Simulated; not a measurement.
# CsGa2, PBE: a self-consistent calculation at fixed positions

Program: an electronic-structure code (development build), plane waves with its own PAW datasets. The cell is a known structure type with other elements put in, then strained and with its atoms displaced. It was generated, and needn't be a real material.

## Input

Lengths are in Å, energies in eV and positions fractional. Keys for the starting density, mixing and convergence are left out.

```yaml
crystal:
  lattice:
    - [2.368556, 4.054075, -0.059341]
    - [-2.350744, 4.043792, 0.081108]
    - [-0.115938, 0.010374, 3.870673]
  atoms:
    - { symbol: Cs, position: [0.029133, 0.988007, 0.026609] }
    - { symbol: Ga, position: [0.343232, 0.349131, 0.504291] }
    - { symbol: Ga, position: [0.64864, 0.673068, 0.538169] }
kpoints:
  mp_grid: { grid: [5, 5, 5], shift: [0.0, 0.0, 0.0] }
magnetization:
  spin_polarized: false
scf:
  occupations: { method: gaussian, width: 0.2539 }
  lower_state_search: "off"
hamiltonian:
  pseudopotentials: { kind: paw }
  xc: pbe
basis:
  ecutwfc: 420
```

## Result

- Free energy: -13235.5543 eV per cell, -4411.8514 eV per atom (its zero depends on the PAW datasets)
- Energy extrapolated to zero smearing: -13235.5333 eV per cell
- Valence electrons: 35
- k-points at the start of the run: 63
- Spin: not polarised

Electrons near each atom are the smooth valence density's integral over a sphere (radii in Å: Cs 1.40, Ga 1.40). The spheres may overlap, only waves up to 11 Å⁻¹ are summed, and the values aren't ionic charges.

| Atom | Electrons |
|---|---|
| Cs 1 | 6.77 |
| Ga 2 | 11.96 |
| Ga 3 | 11.96 |

Long-wave Fourier components of the smooth valence density, as its integral over the cell times exp(-iG·r), in electrons:

| h k l | d, Å | Re | Im |
|---|---|---|---|
| 1 0 0 | 4.082 | -7.31 | -1.18 |
| 0 1 0 | 4.065 | -6.22 | 1.12 |
| 1 1 0 | 4.049 | -3.56 | -0.14 |
| 0 0 1 | 3.865 | -15.8 | 1.97 |
| 0 1 1 | 2.880 | 10.2 | -1.81 |
| 1 0 -1 | 2.878 | 14.2 | 1.82 |
| 1 1 1 | 2.804 | 10.9 | -2.21 |
| 1 1 -1 | 2.788 | 7.67 | 0.61 |
| 1 0 1 | 2.740 | 10.6 | -1.71 |
| 0 1 -1 | 2.728 | 12.9 | 1.23 |
| 1 -1 0 | 2.357 | 16.8 | 1.11 |
| 2 1 0 | 2.347 | 16.5 | -0.69 |
| 1 2 0 | 2.338 | 16.5 | -1.78 |
| 1 -1 -1 | 2.068 | -12.8 | -3.26 |

This state isn't known to be the ground state.
